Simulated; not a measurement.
# Hg2Sr2, r2SCAN: a self-consistent calculation at fixed positions

Program: an electronic-structure code (development build), plane waves with its own PAW datasets. The cell is a slab in vacuum. It was generated, and needn't be a real material.

## Input

Lengths are in Å, energies in eV and positions fractional. Keys for the starting density, mixing and convergence are left out.

```yaml
crystal:
  lattice:
    - [3.942585, 0.0, 0.0]
    - [0.057553, 3.94298, 0.0]
    - [0.0, 0.0, 22.75425808]
  atoms:
    - { symbol: Hg, position: [0.042634, 0.977113, 0.46072523] }
    - { symbol: Hg, position: [0.988403, 0.981281, 0.62644355] }
    - { symbol: Sr, position: [0.520134, 0.513203, 0.37355646] }
    - { symbol: Sr, position: [0.564603, 0.478156, 0.54112877] }
kpoints:
  mp_grid: { grid: [5, 5, 1], shift: [0.0, 0.0, 0.0] }
magnetization:
  spin_polarized: false
scf:
  occupations: { method: fermi_dirac, width: 0.0106 }
  lower_state_search: "off"
hamiltonian:
  pseudopotentials: { kind: paw }
  xc: r2scan
efield:
  axis: 3
  dipole_correction: true
basis:
  ecutwfc: 500
```

## Result

- Free energy: -34766.6229 eV per cell, -8691.6557 eV per atom (its zero depends on the PAW datasets)
- Energy extrapolated to zero smearing: -34766.6199 eV per cell
- Valence electrons: 60
- k-points at the start of the run: 13
- Spin: not polarised

Electrons near each atom are the smooth valence density's integral over a sphere (radii in Å: Hg 1.40, Sr 1.40). The spheres may overlap, only waves up to 11 Å⁻¹ are summed, and the values aren't ionic charges.

| Atom | Electrons |
|---|---|
| Hg 1 | 18.65 |
| Hg 2 | 18.54 |
| Sr 3 | 7.98 |
| Sr 4 | 8.04 |

Long-wave Fourier components of the smooth valence density, as its integral over the cell times exp(-iG·r), in electrons:

| h k l | d, Å | Re | Im |
|---|---|---|---|
| 0 0 1 | 22.754 | -49.5 | 4.82 |
| 0 0 2 | 11.377 | 24.6 | -5.42 |
| 0 0 3 | 7.585 | -0.23 | 0.21 |
| 0 0 4 | 5.689 | -11.5 | 8.46 |
| 0 0 5 | 4.551 | 8.29 | -15.8 |
| 0 1 0 | 3.943 | 18.1 | 3.60 |
| 1 0 0 | 3.942 | 18.3 | 0.23 |
| 0 1 1 | 3.885 | -15.2 | 6.64 |
| 0 1 -1 | 3.885 | -14.9 | -12.4 |
| 1 0 1 | 3.884 | -17.0 | 10.0 |
| 1 0 -1 | 3.884 | -13.3 | -9.44 |
| 0 0 6 | 3.792 | 2.53 | 17.7 |
| 0 1 2 | 3.726 | 7.49 | -9.26 |
| 0 1 -2 | 3.726 | 7.77 | 11.6 |

This state isn't known to be the ground state.
